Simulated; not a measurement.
# TeCd, a composed functional: a self-consistent calculation at fixed positions

Program: an electronic-structure code (development build), plane waves with its own PAW datasets. The cell is a known structure type with other elements put in, at an estimated volume. It was generated, and needn't be a real material.

## Input

Lengths are in Å, energies in eV and positions fractional. Keys for the starting density, mixing and convergence are left out.

```yaml
crystal:
  lattice:
    - [0.0, 3.151327, 3.151327]
    - [3.151327, 0.0, 3.151327]
    - [3.151327, 3.151327, 0.0]
  atoms:
    - { symbol: Te, position: [0.5, 0.5, 0.5] }
    - { symbol: Cd, position: [0.0, 0.0, 0.0] }
kpoints:
  mp_grid: { grid: [3, 3, 3], shift: [0, 0, 0] }
magnetization:
  spin_polarized: false
scf:
  occupations: { method: methfessel_paxton, width: 0.1948 }
hamiltonian:
  pseudopotentials: { kind: paw }
  xc: { exchange: pbesol, correlation: pbesol, exx: { coeff: 0.372 } }
basis:
  ecutwfc: 420
```

## Result

The hybrid ran on the mesh above. Its free energy and density were then corrected to a 5×5×5 mesh, by adding the change that a PBEsol run showed between the two meshes.

- Free energy: -15158.5242 eV per cell, -7579.2621 eV per atom (its zero depends on the PAW datasets)
- Valence electrons: 36
- k-points at the start of the run: 4
- Spin: not polarised

Electrons near each atom are the smooth valence density's integral over a sphere (radii in Å: Te 1.40, Cd 1.40). The spheres may overlap, only waves up to 11 Å⁻¹ are summed, and the values aren't ionic charges.

| Atom | Electrons |
|---|---|
| Te 1 | 14.11 |
| Cd 2 | 18.42 |

Long-wave Fourier components of the smooth valence density, as its integral over the cell times exp(-iG·r), in electrons:

| h k l | d, Å | Re | Im |
|---|---|---|---|
| 0 0 1 | 3.639 | 4.01 | 0.00 |
| 0 1 0 | 3.639 | 4.01 | 0.00 |
| 1 0 0 | 3.639 | 4.01 | 0.00 |
| 1 1 1 | 3.639 | 4.01 | 0.00 |
| 0 1 1 | 3.151 | 23.6 | 0.00 |
| 1 0 1 | 3.151 | 23.6 | 0.00 |
| 1 1 0 | 3.151 | 23.6 | 0.00 |
| 0 1 -1 | 2.228 | 17.3 | 0.00 |
| 1 0 -1 | 2.228 | 17.3 | 0.00 |
| 1 1 2 | 2.228 | 17.3 | 0.00 |
| 1 2 1 | 2.228 | 17.3 | 0.00 |
| 1 -1 0 | 2.228 | 17.3 | 0.00 |
| 2 1 1 | 2.228 | 17.3 | 0.00 |
| 0 1 2 | 1.900 | 3.22 | 0.00 |

This state isn't known to be the ground state.
